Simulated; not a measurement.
# Bi4Eu2, r2SCAN: a self-consistent calculation at fixed positions

Program: an electronic-structure code (development build), plane waves with its own PAW datasets. The cell is a known structure type with other elements put in, then strained and with its atoms displaced. It was generated, and needn't be a real material.

## Input

Lengths are in Å, energies in eV and positions fractional. Keys for the starting density, mixing and convergence are left out.

```yaml
crystal:
  lattice:
    - [4.575646, 0.009367, 0.015049]
    - [0.009367, 4.604723, -0.015065]
    - [0.030159, -0.030192, 9.269082]
  atoms:
    - { symbol: Bi, position: [0.008171, 0.987903, 0.993171] }
    - { symbol: Bi, position: [0.507634, 0.611679, 0.998375] }
    - { symbol: Bi, position: [0.580246, 0.048806, 0.657099] }
    - { symbol: Bi, position: [0.929433, 0.426406, 0.351907] }
    - { symbol: Eu, position: [0.509746, 0.95537, 0.263472], spin: 7.0 }
    - { symbol: Eu, position: [0.074652, 0.451854, 0.730576], spin: -7.0 }
kpoints:
  mp_grid: { grid: [4, 4, 2], shift: [0.5, 0.5, 0.5] }
magnetization:
  spin_polarized: true
scf:
  occupations: { method: fermi_dirac }
hamiltonian:
  pseudopotentials: { kind: paw }
  xc: r2scan
basis:
  ecutwfc: 500
```

## Result

- Free energy: -67206.5755 eV per cell, -11201.0959 eV per atom (its zero depends on the PAW datasets)
- Energy extrapolated to zero smearing: -67206.4735 eV per cell
- Valence electrons: 94
- k-points at the start of the run: 16
- Spin: collinear
- Total spin moment of the cell: about 0.0 μB

Electrons near each atom are the smooth valence density's integral over a sphere (radii in Å: Bi 1.40, Eu 1.40). The spheres may overlap, only waves up to 11 Å⁻¹ are summed, and the values aren't ionic charges. The spin moments are the program's own, from other spheres that don't overlap.

| Atom | Electrons | Spin moment, μB |
|---|---|---|
| Bi 1 | 12.98 | 0.00 |
| Bi 2 | 13.00 | 0.00 |
| Bi 3 | 12.92 | 0.12 |
| Bi 4 | 12.90 | -0.12 |
| Eu 5 | 14.85 | 6.69 |
| Eu 6 | 14.83 | -6.70 |

Long-wave Fourier components of the smooth valence density, as its integral over the cell times exp(-iG·r), in electrons:

| h k l | d, Å | Re | Im |
|---|---|---|---|
| 0 0 1 | 9.269 | 8.47 | 1.13 |
| 0 0 2 | 4.634 | -10.7 | 0.66 |
| 0 1 0 | 4.605 | 3.33 | -0.63 |
| 1 0 0 | 4.575 | -1.03 | 5.15 |
| 0 1 -1 | 4.135 | -2.86 | 19.1 |
| 1 0 1 | 4.114 | 4.69 | 3.05 |
| 0 1 1 | 4.113 | 8.68 | 5.22 |
| 1 0 -1 | 4.092 | -6.52 | -12.8 |
| 0 1 -2 | 3.277 | 0.77 | 19.0 |
| 1 0 2 | 3.267 | 1.06 | 12.2 |
| 0 1 2 | 3.256 | 0.74 | -1.80 |
| 1 1 0 | 3.252 | -16.4 | -6.76 |
| 1 0 -2 | 3.245 | 2.84 | -9.89 |
| 1 -1 0 | 3.239 | -18.5 | 16.6 |

This state isn't known to be the ground state.
